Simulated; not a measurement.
# Ce2MnN3, PBE: a self-consistent calculation at fixed positions

Program: an electronic-structure code (development build), plane waves with its own PAW datasets. The cell is strained, with displaced atoms. It was generated, and needn't be a real material.

## Input

Lengths are in Å, energies in eV and positions fractional. Keys for the starting density, mixing and convergence are left out.

```yaml
crystal:
  lattice:
    - [0.009871, 3.316603, -0.007159]
    - [3.623369, 0.010746, -0.007325]
    - [1.82879, 1.676623, -6.03259]
  atoms:
    - { symbol: Ce, position: [0.355359, 0.311406, 0.301855] }
    - { symbol: Ce, position: [0.581485, 0.671128, 0.753183] }
    - { symbol: Mn, position: [0.957346, 0.989413, 0.027084] }
    - { symbol: "N", position: [0.954239, 0.434005, 0.066967] }
    - { symbol: "N", position: [0.135623, 0.131535, 0.675598] }
    - { symbol: "N", position: [0.835793, 0.827448, 0.314257] }
kpoints:
  mp_grid: { grid: [6, 5, 3], shift: [0.5, 0.5, 0.5] }
magnetization:
  spin_polarized: true
scf:
  occupations: { method: fermi_dirac, width: 0.0184 }
hamiltonian:
  pseudopotentials: { kind: paw }
  xc: pbe
basis:
  ecutwfc: 420
```

## Result

- Free energy: -18206.8135 eV per cell, -3034.4689 eV per atom (its zero depends on the PAW datasets)
- Energy extrapolated to zero smearing: -18206.8119 eV per cell
- Valence electrons: 54
- k-points at the start of the run: 45
- Spin: collinear
- Total spin moment of the cell: about 1.2 μB

Electrons near each atom are the smooth valence density's integral over a sphere (radii in Å: Ce 1.40, Mn 1.40, N 1.02). The spheres may overlap, only waves up to 11 Å⁻¹ are summed, and the values aren't ionic charges. The spin moments are the program's own, from other spheres that don't overlap.

| Atom | Electrons | Spin moment, μB |
|---|---|---|
| Ce 1 | 9.91 | 0.05 |
| Ce 2 | 9.63 | -0.14 |
| Mn 3 | 16.39 | 1.02 |
| N 4 | 5.32 | 0.01 |
| N 5 | 4.94 | 0.02 |
| N 6 | 5.05 | 0.03 |

Long-wave Fourier components of the smooth valence density, as its integral over the cell times exp(-iG·r), in electrons:

| h k l | d, Å | Re | Im |
|---|---|---|---|
| 0 0 1 | 6.025 | 10.9 | -3.83 |
| 0 1 1 | 3.474 | 1.70 | 0.66 |
| 0 1 0 | 3.466 | 7.32 | -0.52 |
| 1 0 1 | 3.201 | 12.3 | 0.87 |
| 1 0 0 | 3.194 | 10.4 | 2.70 |
| 0 0 2 | 3.013 | -0.60 | -3.34 |
| 0 1 2 | 2.696 | 5.15 | -3.98 |
| 0 1 -1 | 2.685 | 8.14 | 0.92 |
| 1 0 2 | 2.563 | 12.0 | -4.05 |
| 1 0 -1 | 2.552 | 9.43 | 7.33 |
| 1 1 1 | 2.454 | 17.5 | 2.56 |
| 1 -1 0 | 2.439 | 16.9 | 2.69 |
| 1 1 2 | 2.277 | 3.07 | -0.45 |
| 1 1 0 | 2.268 | 3.12 | 0.39 |

This state isn't known to be the ground state. An open f shell has many self-consistent states, and a run often ends in a higher one.
